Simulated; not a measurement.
# La, PBE: a self-consistent calculation at fixed positions

Program: an electronic-structure code (development build), plane waves with its own PAW datasets. The system is an isolated atom, molecule or cluster in a periodic box.

## Input

Lengths are in Å, energies in eV and positions fractional. Keys for the starting density, mixing and convergence are left out.

```yaml
crystal:
  lattice:
    - [9.076492, 0.0, 0.0]
    - [0.0, 9.076492, 0.0]
    - [0.0, 0.0, 9.076492]
  atoms:
    - { symbol: La, position: [0.5, 0.5, 0.5], spin: 2.0 }
kpoints:
  mp_grid: { grid: [1, 1, 1], shift: [0.0, 0.0, 0.0] }
magnetization:
  spin_polarized: true
scf:
  occupations: { method: fermi_dirac }
hamiltonian:
  pseudopotentials: { kind: paw }
  xc: pbe
basis:
  ecutwfc: 420
total_charge: 1
```

## Result

- Free energy: -6243.3186 eV per cell, -6243.3186 eV per atom (its zero depends on the PAW datasets)
- Energy extrapolated to zero smearing: -6243.1490 eV per cell
- Valence electrons: 10
- k-points at the start of the run: 1
- Spin: collinear
- Total spin moment of the cell: about 2.0 μB

Electrons near each atom are the smooth valence density's integral over a sphere (radii in Å: La 1.40). The spheres may overlap, only waves up to 11 Å⁻¹ are summed, and the values aren't ionic charges. The spin moments are the program's own, from other spheres that don't overlap.

| Atom | Electrons | Spin moment, μB |
|---|---|---|
| La 1 | 8.16 | 1.96 |

Long-wave Fourier components of the smooth valence density, as its integral over the cell times exp(-iG·r), in electrons:

| h k l | d, Å | Re | Im |
|---|---|---|---|
| 0 0 1 | 9.076 | -8.95 | 0.00 |
| 0 1 0 | 9.076 | -8.95 | 0.00 |
| 1 0 0 | 9.076 | -8.95 | 0.00 |
| 0 1 1 | 6.418 | 8.05 | 0.00 |
| 0 1 -1 | 6.418 | 8.05 | 0.00 |
| 1 0 1 | 6.418 | 8.05 | 0.00 |
| 1 0 -1 | 6.418 | 8.05 | 0.00 |
| 1 1 0 | 6.418 | 8.05 | 0.00 |
| 1 -1 0 | 6.418 | 8.05 | 0.00 |
| 1 1 1 | 5.240 | -7.27 | 0.00 |
| 1 1 -1 | 5.240 | -7.27 | 0.00 |
| 1 -1 1 | 5.240 | -7.27 | 0.00 |
| 1 -1 -1 | 5.240 | -7.27 | 0.00 |
| 0 0 2 | 4.538 | 6.69 | 0.00 |

This state isn't known to be the ground state.
